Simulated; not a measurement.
# RhLuSr3B3, a composed functional: a self-consistent calculation at fixed positions

Program: an electronic-structure code (development build), plane waves with its own PAW datasets. The cell is a stack of two films. It was generated, and needn't be a real material.

## Input

Lengths are in Å, energies in eV and positions fractional. Keys for the starting density, mixing and convergence are left out.

```yaml
crystal:
  lattice:
    - [3.337739, -0.118666, -0.030686]
    - [0.118666, -3.525408, 0.07037]
    - [-0.134923, -0.30941, 15.217768]
  atoms:
    - { symbol: Rh, position: [0.748619, 0.582096, 0.170095] }
    - { symbol: Lu, position: [0.254207, 0.063002, 0.064622] }
    - { symbol: Sr, position: [0.953478, 0.267381, 0.32017] }
    - { symbol: Sr, position: [0.004293, 0.250705, 0.559092] }
    - { symbol: Sr, position: [0.963376, 0.257749, 0.806575] }
    - { symbol: B, position: [0.466224, 0.749395, 0.442331] }
    - { symbol: B, position: [0.468286, 0.749789, 0.684586] }
    - { symbol: B, position: [0.468313, 0.748159, 0.928336] }
kpoints:
  mp_grid: { grid: [5, 5, 2], shift: [0.0, 0.5, 0.5] }
magnetization:
  spin_polarized: false
scf:
  occupations: { method: fermi_dirac }
  lower_state_search: "off"
hamiltonian:
  pseudopotentials: { kind: paw }
  xc: { exchange: { b88: 0.72, rpbe: 0.28 }, correlation: vwn5 }
basis:
  ecutwfc: 420
```

## Result

- Free energy: -32587.3421 eV per cell, -4073.4178 eV per atom (its zero depends on the PAW datasets)
- Energy extrapolated to zero smearing: -32587.2611 eV per cell
- Valence electrons: 81
- k-points at the start of the run: 25
- Spin: not polarised

Electrons near each atom are the smooth valence density's integral over a sphere (radii in Å: Rh 1.40, Lu 1.40, Sr 1.40, B 1.15). The spheres may overlap, only waves up to 11 Å⁻¹ are summed, and the values aren't ionic charges.

| Atom | Electrons |
|---|---|
| Rh 1 | 16.29 |
| Lu 2 | 22.91 |
| Sr 3 | 8.23 |
| Sr 4 | 8.13 |
| Sr 5 | 8.11 |
| B 6 | 2.33 |
| B 7 | 2.29 |
| B 8 | 2.33 |

Long-wave Fourier components of the smooth valence density, as its integral over the cell times exp(-iG·r), in electrons:

| h k l | d, Å | Re | Im |
|---|---|---|---|
| 0 0 1 | 15.206 | 19.6 | -17.6 |
| 0 0 2 | 7.603 | 3.74 | -21.8 |
| 0 0 3 | 5.069 | -7.97 | -15.0 |
| 0 0 4 | 3.802 | -6.61 | -19.6 |
| 0 1 0 | 3.517 | 5.71 | -12.3 |
| 0 1 1 | 3.458 | 13.7 | 3.75 |
| 0 1 -1 | 3.396 | 7.93 | -1.68 |
| 1 0 0 | 3.331 | 9.73 | -4.97 |
| 1 0 -1 | 3.268 | -8.53 | -11.7 |
| 0 1 2 | 3.243 | 19.7 | -7.52 |
| 1 0 1 | 3.241 | -1.31 | -10.1 |
| 0 1 -2 | 3.143 | 14.6 | 0.71 |
| 1 0 -2 | 3.074 | 0.75 | -22.6 |
| 0 0 5 | 3.041 | -0.86 | -1.22 |

This state isn't known to be the ground state.
